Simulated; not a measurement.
# S2O8Mn2, r2SCAN: a self-consistent calculation at fixed positions

Program: an electronic-structure code (development build), plane waves with its own PAW datasets. The cell is strained, with displaced atoms. It was generated, and needn't be a real material.

## Input

Lengths are in Å, energies in eV and positions fractional. Keys for the starting density, mixing and convergence are left out.

```yaml
crystal:
  lattice:
    - [2.73076, 4.087411, 0.05034]
    - [2.65309, -4.036567, 0.022131]
    - [-0.094225, -0.024009, -6.710959]
  atoms:
    - { symbol: S, position: [0.3486, 0.653832, 0.752598] }
    - { symbol: S, position: [0.6464, 0.344375, 0.249067] }
    - { symbol: O, position: [0.251239, 0.750918, 0.944123] }
    - { symbol: O, position: [0.752763, 0.245281, 0.440501] }
    - { symbol: O, position: [0.757646, 0.252966, 0.056534] }
    - { symbol: O, position: [0.242414, 0.747641, 0.555684] }
    - { symbol: Mn, position: [0.004343, 0.001814, 0.997367] }
    - { symbol: Mn, position: [0.99243, 0.994306, 0.499938] }
    - { symbol: O, position: [0.714491, 0.772899, 0.749551] }
    - { symbol: O, position: [0.286093, 0.218989, 0.245585] }
    - { symbol: O, position: [0.777152, 0.723493, 0.24372] }
    - { symbol: O, position: [0.218853, 0.281802, 0.753163] }
kpoints:
  mp_grid: { grid: [4, 4, 3], shift: [0.0, 0.5, 0.0] }
magnetization:
  spin_polarized: false
scf:
  occupations: { method: fermi_dirac }
hamiltonian:
  pseudopotentials: { kind: paw }
  xc: r2scan
basis:
  ecutwfc: 500
```

## Result

- Free energy: -14159.1825 eV per cell, -1179.9319 eV per atom (its zero depends on the PAW datasets)
- Energy extrapolated to zero smearing: -14158.9591 eV per cell
- Valence electrons: 90
- k-points at the start of the run: 24
- Spin: not polarised

Electrons near each atom are the smooth valence density's integral over a sphere (radii in Å: S 1.32, O 0.95, Mn 1.40). The spheres may overlap, only waves up to 11 Å⁻¹ are summed, and the values aren't ionic charges.

| Atom | Electrons |
|---|---|
| S 1 | 8.15 |
| S 2 | 8.11 |
| O 3 | 5.88 |
| O 4 | 5.87 |
| O 5 | 5.85 |
| O 6 | 5.84 |
| Mn 7 | 14.35 |
| Mn 8 | 14.31 |
| O 9 | 5.73 |
| O 10 | 5.76 |
| O 11 | 5.71 |
| O 12 | 5.75 |

Long-wave Fourier components of the smooth valence density, as its integral over the cell times exp(-iG·r), in electrons:

| h k l | d, Å | Re | Im |
|---|---|---|---|
| 0 0 1 | 6.709 | 0.62 | 0.07 |
| 1 0 0 | 4.526 | 20.4 | 0.23 |
| 0 1 0 | 4.448 | 20.3 | 0.35 |
| 1 -1 0 | 4.061 | 20.0 | 0.19 |
| 1 0 -1 | 3.799 | -12.1 | -1.27 |
| 0 1 -1 | 3.740 | 11.7 | -0.33 |
| 1 0 1 | 3.706 | 11.7 | -0.55 |
| 0 1 1 | 3.675 | -11.9 | -0.90 |
| 1 -1 -1 | 3.485 | 12.4 | -0.56 |
| 1 -1 1 | 3.464 | -11.7 | -0.02 |
| 0 0 2 | 3.354 | 12.1 | 0.08 |
| 1 0 -2 | 2.730 | 22.1 | -0.04 |
| 0 1 -2 | 2.703 | 21.2 | -0.13 |
| 1 1 0 | 2.691 | 22.7 | 0.33 |

This state isn't known to be the ground state.
